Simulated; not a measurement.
# KNbO3, a composed functional: a self-consistent calculation at fixed positions

Program: an electronic-structure code (development build), plane waves with its own PAW datasets. The cell is a known structure type with other elements put in, at an estimated volume. It was generated, and needn't be a real material.

## Input

Lengths are in Å, energies in eV and positions fractional. Keys for the starting density, mixing and convergence are left out.

```yaml
crystal:
  lattice:
    - [3.935076, 0.0, 0.0]
    - [0.0, 3.935076, 0.0]
    - [0.0, 0.0, 3.935076]
  atoms:
    - { symbol: K, position: [0.0, 0.0, 0.0] }
    - { symbol: Nb, position: [0.5, 0.5, 0.5] }
    - { symbol: O, position: [0.5, 0.5, 0.0] }
    - { symbol: O, position: [0.0, 0.5, 0.5] }
    - { symbol: O, position: [0.5, 0.0, 0.5] }
kpoints:
  mp_grid: { grid: [5, 5, 5], shift: [0.5, 0.5, 0.5] }
magnetization:
  spin_polarized: false
scf:
  occupations: { method: methfessel_paxton, width: 0.0546 }
  lower_state_search: "off"
hamiltonian:
  pseudopotentials: { kind: paw }
  xc: { exchange: r2scan, correlation: pbesol }
basis:
  ecutwfc: 500
```

## Result

- Free energy: -7832.5455 eV per cell, -1566.5091 eV per atom (its zero depends on the PAW datasets)
- Energy extrapolated to zero smearing: -7832.5455 eV per cell
- Valence electrons: 40
- k-points at the start of the run: 10
- Spin: not polarised

Electrons near each atom are the smooth valence density's integral over a sphere (radii in Å: K 1.40, Nb 1.40, O 0.95). The spheres may overlap, only waves up to 11 Å⁻¹ are summed, and the values aren't ionic charges.

| Atom | Electrons |
|---|---|
| K 1 | 7.95 |
| Nb 2 | 12.08 |
| O 3 | 5.85 |
| O 4 | 5.85 |
| O 5 | 5.85 |

Long-wave Fourier components of the smooth valence density, as its integral over the cell times exp(-iG·r), in electrons:

| h k l | d, Å | Re | Im |
|---|---|---|---|
| 0 0 1 | 3.935 | -7.29 | 0.00 |
| 0 1 0 | 3.935 | -7.29 | 0.00 |
| 1 0 0 | 3.935 | -7.29 | 0.00 |
| 0 1 1 | 2.783 | 6.40 | 0.00 |
| 0 1 -1 | 2.783 | 6.40 | 0.00 |
| 1 0 1 | 2.783 | 6.40 | 0.00 |
| 1 0 -1 | 2.783 | 6.40 | 0.00 |
| 1 1 0 | 2.783 | 6.40 | 0.00 |
| 1 -1 0 | 2.783 | 6.40 | 0.00 |
| 1 1 1 | 2.272 | 9.83 | 0.00 |
| 1 1 -1 | 2.272 | 9.83 | 0.00 |
| 1 -1 1 | 2.272 | 9.83 | 0.00 |
| 1 -1 -1 | 2.272 | 9.83 | 0.00 |
| 0 0 2 | 1.968 | 15.5 | 0.00 |

This state isn't known to be the ground state.
